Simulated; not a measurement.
# TiCs2Cl6, PBE: a self-consistent calculation at fixed positions

Program: an electronic-structure code (development build), plane waves with its own PAW datasets. The cell is strained, with displaced atoms. It was generated, and needn't be a real material.

## Input

Lengths are in Å, energies in eV and positions fractional. Keys for the starting density, mixing and convergence are left out.

```yaml
crystal:
  lattice:
    - [-0.016466, 4.940427, 4.954103]
    - [4.941545, -0.007018, 4.944655]
    - [4.945424, 4.934858, -0.010897]
  atoms:
    - { symbol: Ti, position: [0.982075, 0.994097, 0.997299] }
    - { symbol: Cs, position: [0.209295, 0.221922, 0.298959] }
    - { symbol: Cs, position: [0.755559, 0.761448, 0.731532] }
    - { symbol: Cl, position: [0.766307, 0.214052, 0.245437] }
    - { symbol: Cl, position: [0.229546, 0.799311, 0.257205] }
    - { symbol: Cl, position: [0.266915, 0.751559, 0.775619] }
    - { symbol: Cl, position: [0.725609, 0.266361, 0.770022] }
    - { symbol: Cl, position: [0.235728, 0.220084, 0.748962] }
    - { symbol: Cl, position: [0.755048, 0.791574, 0.20579] }
kpoints:
  mp_grid: { grid: [3, 3, 3], shift: [0.0, 0.0, 0.0] }
magnetization:
  spin_polarized: false
scf:
  occupations: { method: fermi_dirac, width: 0.0856 }
  lower_state_search: "off"
hamiltonian:
  pseudopotentials: { kind: paw }
  xc: pbe
basis:
  ecutwfc: 420
```

## Result

- Free energy: -20333.6497 eV per cell, -2259.2944 eV per atom (its zero depends on the PAW datasets)
- Energy extrapolated to zero smearing: -20333.6497 eV per cell
- Valence electrons: 72
- k-points at the start of the run: 14
- Spin: not polarised

Electrons near each atom are the smooth valence density's integral over a sphere (radii in Å: Ti 1.40, Cs 1.40, Cl 1.28). The spheres may overlap, only waves up to 11 Å⁻¹ are summed, and the values aren't ionic charges.

| Atom | Electrons |
|---|---|
| Ti 1 | 11.18 |
| Cs 2 | 6.73 |
| Cs 3 | 6.71 |
| Cl 4 | 6.26 |
| Cl 5 | 6.23 |
| Cl 6 | 6.25 |
| Cl 7 | 6.22 |
| Cl 8 | 6.25 |
| Cl 9 | 6.32 |

Long-wave Fourier components of the smooth valence density, as the integral over the cell of the density times exp(-iG·r), in electrons:

| h k l | d, Å | Re | Im |
|---|---|---|---|
| 1 0 0 | 5.727 | 12.3 | 1.19 |
| 0 0 1 | 5.718 | 10.4 | 0.56 |
| 0 1 0 | 5.713 | 16.7 | 0.17 |
| 1 1 1 | 5.702 | 12.5 | 1.65 |
| 1 1 0 | 4.955 | 9.72 | -0.97 |
| 0 1 1 | 4.952 | 8.63 | -1.44 |
| 1 0 1 | 4.941 | 8.38 | 0.48 |
| 1 0 -1 | 3.510 | 6.67 | 5.47 |
| 1 -1 0 | 3.502 | 7.88 | 0.52 |
| 0 1 -1 | 3.499 | 7.48 | 5.15 |
| 2 1 1 | 3.498 | 6.69 | 0.96 |
| 1 2 1 | 3.495 | 7.46 | -1.54 |
| 1 1 2 | 3.493 | 7.40 | 6.58 |
| 1 -1 -1 | 2.991 | 4.40 | 0.64 |

This state isn't known to be the ground state.
